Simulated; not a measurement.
# CdBr2, r2SCAN: a self-consistent calculation at fixed positions

Program: an electronic-structure code (development build), plane waves with its own PAW datasets. The cell is a known structure type with other elements put in, then strained and with its atoms displaced. It was generated, and needn't be a real material.

## Input

Lengths are in Å, energies in eV and positions fractional. Keys for the starting density, mixing and convergence are left out.

```yaml
crystal:
  lattice:
    - [4.093124, 0.01218, -0.052636]
    - [-2.036013, 3.511688, 0.027498]
    - [-0.090865, -2.343012, 6.64762]
  atoms:
    - { symbol: Cd, position: [0.023113, 0.057712, 0.064566] }
    - { symbol: Br, position: [0.199072, 0.471245, 0.750455] }
    - { symbol: Br, position: [0.767683, 0.570409, 0.194937] }
kpoints:
  mp_grid: { grid: [5, 5, 3], shift: [0.0, 0.5, 0.5] }
magnetization:
  spin_polarized: false
scf:
  occupations: { method: fermi_dirac }
  lower_state_search: "off"
hamiltonian:
  pseudopotentials: { kind: paw }
  xc: r2scan
basis:
  ecutwfc: 500
```

## Result

- Free energy: -13855.3772 eV per cell, -4618.4591 eV per atom (its zero depends on the PAW datasets)
- Energy extrapolated to zero smearing: -13855.3772 eV per cell
- Valence electrons: 34
- k-points at the start of the run: 38
- Spin: not polarised

Electrons near each atom are the smooth valence density's integral over a sphere (radii in Å: Cd 1.40, Br 1.40). The spheres may overlap, only waves up to 11 Å⁻¹ are summed, and the values aren't ionic charges.

| Atom | Electrons |
|---|---|
| Cd 1 | 18.81 |
| Br 2 | 6.03 |
| Br 3 | 6.40 |

Long-wave Fourier components of the smooth valence density, as its integral over the cell times exp(-iG·r), in electrons:

| h k l | d, Å | Re | Im |
|---|---|---|---|
| 0 0 1 | 6.647 | 18.5 | -6.51 |
| 1 -1 0 | 3.487 | 15.0 | 3.32 |
| 1 0 0 | 3.479 | 16.0 | -1.95 |
| 0 1 -1 | 3.464 | 11.3 | 1.67 |
| 1 0 -1 | 3.365 | 7.47 | 4.14 |
| 0 0 2 | 3.323 | 3.84 | -12.5 |
| 0 1 0 | 3.318 | 6.87 | -4.17 |
| 1 -1 1 | 3.303 | 7.99 | -5.26 |
| 1 -1 -1 | 2.911 | 16.0 | 8.09 |
| 0 1 -2 | 2.873 | 15.4 | 3.81 |
| 1 0 1 | 2.861 | 16.1 | -5.47 |
| 1 0 -2 | 2.679 | 7.29 | 8.24 |
| 0 1 1 | 2.639 | 9.34 | -8.47 |
| 1 -1 2 | 2.614 | 8.43 | -7.86 |

This state isn't known to be the ground state.
